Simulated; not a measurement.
# CeV5, PBEsol: a self-consistent calculation at fixed positions

Program: an electronic-structure code (development build), plane waves with its own PAW datasets. The cell is a known structure type with other elements put in, at an estimated volume. It was generated, and needn't be a real material.

## Input

Lengths are in Å, energies in eV and positions fractional. Keys for the starting density, mixing and convergence are left out.

```yaml
crystal:
  lattice:
    - [2.63137005, 4.557663, 0.0]
    - [-2.63137005, 4.557663, 0.0]
    - [0.0, 0.0, 4.39757681]
  atoms:
    - { symbol: Ce, position: [0.0, 0.0, 0.0] }
    - { symbol: V, position: [0.5, 0.5, 0.5] }
    - { symbol: V, position: [0.5, 0.0, 0.5] }
    - { symbol: V, position: [0.0, 0.5, 0.5] }
    - { symbol: V, position: [0.3333, 0.3334, 0.0] }
    - { symbol: V, position: [0.6666, 0.6667, 0.0] }
kpoints:
  mp_grid: { grid: [4, 4, 4], shift: [0.0, 0.0, 0.5] }
magnetization:
  spin_polarized: false
scf:
  occupations: { method: gaussian, width: 0.0463 }
  lower_state_search: "off"
hamiltonian:
  pseudopotentials: { kind: paw }
  xc: pbesol
basis:
  ecutwfc: 420
```

## Result

- Free energy: -20908.8246 eV per cell, -3484.8041 eV per atom (its zero depends on the PAW datasets)
- Energy extrapolated to zero smearing: -20908.8152 eV per cell
- Valence electrons: 77
- k-points at the start of the run: 14
- Spin: not polarised

Electrons near each atom are the smooth valence density's integral over a sphere (radii in Å: Ce 1.40, V 1.40). The spheres may overlap, only waves up to 11 Å⁻¹ are summed, and the values aren't ionic charges.

| Atom | Electrons |
|---|---|
| Ce 1 | 9.41 |
| V 2 | 12.32 |
| V 3 | 12.32 |
| V 4 | 12.32 |
| V 5 | 12.29 |
| V 6 | 12.29 |

Long-wave Fourier components of the smooth valence density, as its integral over the cell times exp(-iG·r), in electrons:

| h k l | d, Å | Re | Im |
|---|---|---|---|
| 0 1 0 | 4.558 | -13.4 | 0.00 |
| 1 0 0 | 4.558 | -13.4 | 0.00 |
| 1 1 0 | 4.558 | -13.4 | 0.00 |
| 0 0 1 | 4.398 | -2.93 | 0.00 |
| 0 1 1 | 3.165 | 5.00 | 0.00 |
| 0 1 -1 | 3.165 | 5.00 | 0.00 |
| 1 0 1 | 3.165 | 5.00 | 0.00 |
| 1 0 -1 | 3.165 | 5.00 | 0.00 |
| 1 1 1 | 3.165 | 5.01 | 0.00 |
| 1 1 -1 | 3.165 | 5.01 | 0.00 |
| 1 -1 0 | 2.631 | 11.1 | 0.01 |
| 1 2 0 | 2.631 | 11.1 | 0.00 |
| 2 1 0 | 2.631 | 11.1 | 0.00 |
| 0 2 0 | 2.279 | 15.4 | 0.00 |

This state isn't known to be the ground state.
